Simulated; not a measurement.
# Te4Si2, a composed functional: a self-consistent calculation at fixed positions

Program: an electronic-structure code (development build), plane waves with its own PAW datasets. The cell is a known structure type with other elements put in, at an estimated volume. It was generated, and needn't be a real material.

## Input

Lengths are in Å, energies in eV and positions fractional. Keys for the starting density, mixing and convergence are left out.

```yaml
crystal:
  lattice:
    - [0.0, 6.014709, 0.0]
    - [6.014709, 0.0, 0.0]
    - [3.007355, 3.007355, -4.837291]
  atoms:
    - { symbol: Te, position: [0.375, 0.3522, 0.75] }
    - { symbol: Te, position: [0.6478, 0.125, 0.25] }
    - { symbol: Te, position: [0.875, 0.8978, 0.75] }
    - { symbol: Te, position: [0.1022, 0.625, 0.25] }
    - { symbol: Si, position: [0.0, 0.0, 0.0] }
    - { symbol: Si, position: [0.75, 0.25, 0.5] }
kpoints:
  mp_grid: { grid: [2, 2, 2], shift: [0, 0, 0] }
magnetization:
  spin_polarized: false
scf:
  occupations: { method: fermi_dirac, width: 0.0836 }
hamiltonian:
  pseudopotentials: { kind: paw }
  xc:
    exchange: pbe
    correlation: pbe
    exx: [{ coeff: 0.178, omega: 0.8 }, { coeff: 0.106 }]
basis:
  ecutwfc: 420
```

## Result

The hybrid ran on the mesh above. Its free energy and density were then corrected to a 4×4×4 mesh, by adding the change that a PBE run showed between the two meshes.

- Free energy: -29201.9652 eV per cell, -4866.9942 eV per atom (its zero depends on the PAW datasets)
- Valence electrons: 72
- k-points at the start of the run: 4
- Spin: not polarised

Electrons near each atom are the smooth valence density's integral over a sphere (radii in Å: Te 1.40, Si 1.40). The spheres may overlap, only waves up to 11 Å⁻¹ are summed, and the values aren't ionic charges.

| Atom | Electrons |
|---|---|
| Te 1 | 14.34 |
| Te 2 | 14.34 |
| Te 3 | 14.34 |
| Te 4 | 14.34 |
| Si 5 | 3.94 |
| Si 6 | 3.94 |

Long-wave Fourier components of the smooth valence density, as its integral over the cell times exp(-iG·r), in electrons:

| h k l | d, Å | Re | Im |
|---|---|---|---|
| 0 1 0 | 5.108 | 5.07 | -5.07 |
| 1 0 0 | 5.108 | 5.07 | 5.07 |
| 0 1 1 | 5.108 | 5.07 | 5.07 |
| 1 0 1 | 5.108 | 5.07 | -5.07 |
| 1 1 0 | 3.194 | 2.52 | 39.2 |
| 1 1 2 | 3.194 | 2.52 | -39.2 |
| 1 -1 1 | 3.194 | 2.52 | 39.2 |
| 1 -1 -1 | 3.194 | 2.52 | -39.2 |
| 0 2 1 | 3.007 | -34.8 | 0.00 |
| 2 0 1 | 3.007 | -34.8 | 0.00 |
| 0 1 -1 | 2.842 | -1.03 | -1.03 |
| 1 0 -1 | 2.842 | -1.03 | 1.03 |
| 0 1 2 | 2.842 | -1.03 | 1.03 |
| 1 0 2 | 2.842 | -1.03 | -1.03 |

This state isn't known to be the ground state.
